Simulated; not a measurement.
# Ni4P4, PBE: a self-consistent calculation at fixed positions

Program: an electronic-structure code (development build), plane waves with its own PAW datasets. The cell is a known structure type with other elements put in, at an estimated volume. It was generated, and needn't be a real material.

## Input

Lengths are in Å, energies in eV and positions fractional. Keys for the starting density, mixing and convergence are left out.

```yaml
crystal:
  lattice:
    - [5.564225, 0.0, 0.0]
    - [0.0, 5.044473, 0.0]
    - [0.0, 0.0, 3.260622]
  atoms:
    - { symbol: Ni, position: [0.2, 0.005, 0.25] }
    - { symbol: Ni, position: [0.8, 0.995, 0.75] }
    - { symbol: Ni, position: [0.7, 0.495, 0.75] }
    - { symbol: Ni, position: [0.3, 0.505, 0.25] }
    - { symbol: P, position: [0.57, 0.19, 0.25] }
    - { symbol: P, position: [0.43, 0.81, 0.75] }
    - { symbol: P, position: [0.07, 0.31, 0.75] }
    - { symbol: P, position: [0.93, 0.69, 0.25] }
kpoints:
  mp_grid: { grid: [3, 4, 6], shift: [0.5, 0.5, 0.5] }
magnetization:
  spin_polarized: false
scf:
  occupations: { method: fermi_dirac, width: 0.0128 }
  lower_state_search: "off"
hamiltonian:
  pseudopotentials: { kind: paw }
  xc: pbe
basis:
  ecutwfc: 420
```

## Result

- Free energy: -26384.1748 eV per cell, -3298.0218 eV per atom (its zero depends on the PAW datasets)
- Energy extrapolated to zero smearing: -26384.1718 eV per cell
- Valence electrons: 92
- k-points at the start of the run: 12
- Spin: not polarised

Electrons near each atom are the smooth valence density's integral over a sphere (radii in Å: Ni 1.38, P 1.39). The spheres may overlap, only waves up to 11 Å⁻¹ are summed, and the values aren't ionic charges.

| Atom | Electrons |
|---|---|
| Ni 1 | 18.46 |
| Ni 2 | 18.46 |
| Ni 3 | 18.46 |
| Ni 4 | 18.46 |
| P 5 | 5.06 |
| P 6 | 5.06 |
| P 7 | 5.06 |
| P 8 | 5.06 |

Long-wave Fourier components of the smooth valence density, as its integral over the cell times exp(-iG·r), in electrons:

| h k l | d, Å | Re | Im |
|---|---|---|---|
| 1 1 0 | 3.737 | 15.0 | 0.00 |
| 1 -1 0 | 3.737 | 15.0 | 0.00 |
| 1 0 1 | 2.813 | -47.6 | 0.00 |
| 1 0 -1 | 2.813 | 47.6 | 0.00 |
| 2 0 0 | 2.782 | -38.8 | 0.00 |
| 0 2 0 | 2.522 | 46.3 | 0.00 |
| 1 1 1 | 2.457 | 2.89 | 0.00 |
| 1 1 -1 | 2.457 | -2.89 | 0.00 |
| 1 -1 1 | 2.457 | -2.89 | 0.00 |
| 1 -1 -1 | 2.457 | 2.89 | 0.00 |
| 2 1 0 | 2.436 | -3.61 | 0.00 |
| 2 -1 0 | 2.436 | 3.61 | 0.00 |
| 1 2 0 | 2.297 | -1.81 | 0.00 |
| 1 -2 0 | 2.297 | 1.81 | 0.00 |

This state isn't known to be the ground state.
